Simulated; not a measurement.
# Mg2V4O8, PBE +U: a self-consistent calculation at fixed positions

Program: an electronic-structure code (development build), plane waves with its own PAW datasets. The cell matches entry 9012338 of the Crystallography Open Database, at 0.961 times its volume per atom.

## Input

Lengths are in Å, energies in eV and positions fractional. Keys for the starting density, mixing and convergence are left out.

```yaml
crystal:
  lattice:
    - [0.0, 4.15426477, 4.15426477]
    - [4.15426477, 0.0, 4.15426477]
    - [4.15426477, 4.15426477, 0.0]
  atoms:
    - { symbol: Mg, position: [0.0, 0.0, 0.0] }
    - { symbol: Mg, position: [0.25, 0.25, 0.25] }
    - { symbol: V, position: [0.625, 0.625, 0.625] }
    - { symbol: V, position: [0.125, 0.625, 0.625] }
    - { symbol: V, position: [0.625, 0.625, 0.125] }
    - { symbol: V, position: [0.625, 0.125, 0.625] }
    - { symbol: O, position: [0.384, 0.384, 0.384] }
    - { symbol: O, position: [0.402, 0.866, 0.866] }
    - { symbol: O, position: [0.384, 0.384, 0.848] }
    - { symbol: O, position: [0.866, 0.402, 0.866] }
    - { symbol: O, position: [0.848, 0.384, 0.384] }
    - { symbol: O, position: [0.866, 0.866, 0.866] }
    - { symbol: O, position: [0.384, 0.848, 0.384] }
    - { symbol: O, position: [0.866, 0.866, 0.402] }
kpoints:
  mp_grid: { grid: [4, 4, 4], shift: [0.0, 0.0, 0.0] }
magnetization:
  spin_polarized: true
scf:
  occupations: { method: tetrahedron }
hamiltonian:
  pseudopotentials: { kind: paw }
  xc: pbe
  hubbard: { projectors: atomic, sites: [{ species: V, l: d, u_eff: 3.33 }] }
basis:
  ecutwfc: 420
```

## Result

- Free energy: -20038.7067 eV per cell, -1431.3362 eV per atom (its zero depends on the PAW datasets)
- Valence electrons: 120
- k-points at the start of the run: 36 (the crystal's symmetry wasn't imposed)
- Spin: collinear
- Total spin moment of the cell: about 0.0 μB

Electrons near each atom are the smooth valence density's integral over a sphere (radii in Å: Mg 1.40, V 1.40, O 0.95). The spheres may overlap, only waves up to 11 Å⁻¹ are summed, and the values aren't ionic charges. The spin moments are the program's own, from other spheres that don't overlap.

| Atom | Electrons | Spin moment, μB |
|---|---|---|
| Mg 1 | 10.07 | 0.00 |
| Mg 2 | 10.07 | 0.00 |
| V 3 | 12.95 | 1.51 |
| V 4 | 12.94 | -1.49 |
| V 5 | 12.94 | 1.49 |
| V 6 | 12.95 | -1.51 |
| O 7 | 5.82 | 0.00 |
| O 8 | 5.82 | -0.02 |
| O 9 | 5.82 | 0.02 |
| O 10 | 5.82 | 0.00 |
| O 11 | 5.82 | -0.02 |
| O 12 | 5.82 | 0.00 |
| O 13 | 5.82 | 0.00 |
| O 14 | 5.82 | 0.02 |

Long-wave Fourier components of the smooth valence density, as its integral over the cell times exp(-iG·r), in electrons:

| h k l | d, Å | Re | Im |
|---|---|---|---|
| 0 0 1 | 4.797 | -9.11 | 9.11 |
| 0 1 0 | 4.797 | -9.13 | 9.13 |
| 1 0 0 | 4.797 | -9.11 | 9.11 |
| 1 1 1 | 4.797 | -9.13 | -9.13 |
| 0 1 -1 | 2.938 | 14.6 | 0.00 |
| 1 0 -1 | 2.938 | 14.6 | 0.00 |
| 1 1 2 | 2.938 | 14.6 | 0.00 |
| 1 2 1 | 2.938 | 14.6 | 0.00 |
| 1 -1 0 | 2.938 | 14.6 | 0.00 |
| 2 1 1 | 2.938 | 14.6 | 0.00 |
| 0 1 2 | 2.505 | 16.1 | 16.1 |
| 0 2 1 | 2.505 | 16.2 | 16.2 |
| 1 0 2 | 2.505 | 16.1 | 16.1 |
| 1 1 -1 | 2.505 | 16.0 | -16.0 |

This state isn't known to be the ground state.
